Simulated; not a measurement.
# H4Al2Sr2Ga2, PBE: a self-consistent calculation at fixed positions

Program: an electronic-structure code (development build), plane waves with its own PAW datasets. The cell is a stack of two films. It was generated, and needn't be a real material.

## Input

Lengths are in Å, energies in eV and positions fractional. Keys for the starting density, mixing and convergence are left out.

```yaml
crystal:
  lattice:
    - [4.441456, 0.000255, 0.004512]
    - [-0.000269, -4.695328, 0.000806]
    - [0.008253, -0.001396, 8.115503]
  atoms:
    - { symbol: H, position: [0.723831, 0.621006, 0.406097] }
    - { symbol: H, position: [0.734935, 0.423081, 0.0853] }
    - { symbol: Al, position: [0.724709, 0.98139, 0.414411] }
    - { symbol: Al, position: [0.69874, 0.072802, 0.0769] }
    - { symbol: Sr, position: [0.235495, 0.523631, 0.249579] }
    - { symbol: Ga, position: [0.737175, 0.450951, 0.593575] }
    - { symbol: Ga, position: [0.751382, 0.524036, 0.887636] }
    - { symbol: H, position: [0.73572, 0.102872, 0.583905] }
    - { symbol: H, position: [0.734604, 0.881963, 0.888725] }
    - { symbol: Sr, position: [0.266441, 0.993456, 0.719935] }
kpoints:
  mp_grid: { grid: [4, 4, 3], shift: [0.0, 0.0, 0.0] }
magnetization:
  spin_polarized: false
scf:
  occupations: { method: fermi_dirac, width: 0.0127 }
  lower_state_search: "off"
hamiltonian:
  pseudopotentials: { kind: paw }
  xc: pbe
basis:
  ecutwfc: 420
```

## Result

- Free energy: -15791.1401 eV per cell, -1579.1140 eV per atom (its zero depends on the PAW datasets)
- Energy extrapolated to zero smearing: -15791.1393 eV per cell
- Valence electrons: 56
- k-points at the start of the run: 26
- Spin: not polarised

Electrons near each atom are the smooth valence density's integral over a sphere (radii in Å: H 0.66, Al 1.40, Sr 1.40, Ga 1.40). The spheres may overlap, only waves up to 11 Å⁻¹ are summed, and the values aren't ionic charges.

| Atom | Electrons |
|---|---|
| H 1 | 0.71 |
| H 2 | 0.73 |
| Al 3 | 2.38 |
| Al 4 | 2.15 |
| Sr 5 | 8.05 |
| Ga 6 | 12.33 |
| Ga 7 | 12.28 |
| H 8 | 0.79 |
| H 9 | 0.69 |
| Sr 10 | 8.07 |

Long-wave Fourier components of the smooth valence density, as its integral over the cell times exp(-iG·r), in electrons:

| h k l | d, Å | Re | Im |
|---|---|---|---|
| 0 0 1 | 8.116 | -2.51 | 12.3 |
| 0 1 0 | 4.695 | -18.4 | -0.71 |
| 1 0 0 | 4.441 | -1.92 | 14.2 |
| 0 1 1 | 4.065 | 0.19 | 3.31 |
| 0 1 -1 | 4.064 | -2.31 | 3.09 |
| 0 0 2 | 4.058 | -3.86 | -1.40 |
| 1 0 1 | 3.900 | -10.7 | -0.95 |
| 1 0 -1 | 3.893 | 12.2 | 1.61 |
| 1 -1 0 | 3.227 | -2.96 | -17.5 |
| 1 1 0 | 3.226 | 1.76 | -16.9 |
| 0 1 2 | 3.071 | -9.73 | -4.39 |
| 0 1 -2 | 3.070 | 1.59 | 0.43 |
| 1 1 1 | 3.000 | 15.0 | 1.21 |
| 1 -1 1 | 3.000 | 21.4 | 1.16 |

This state isn't known to be the ground state.
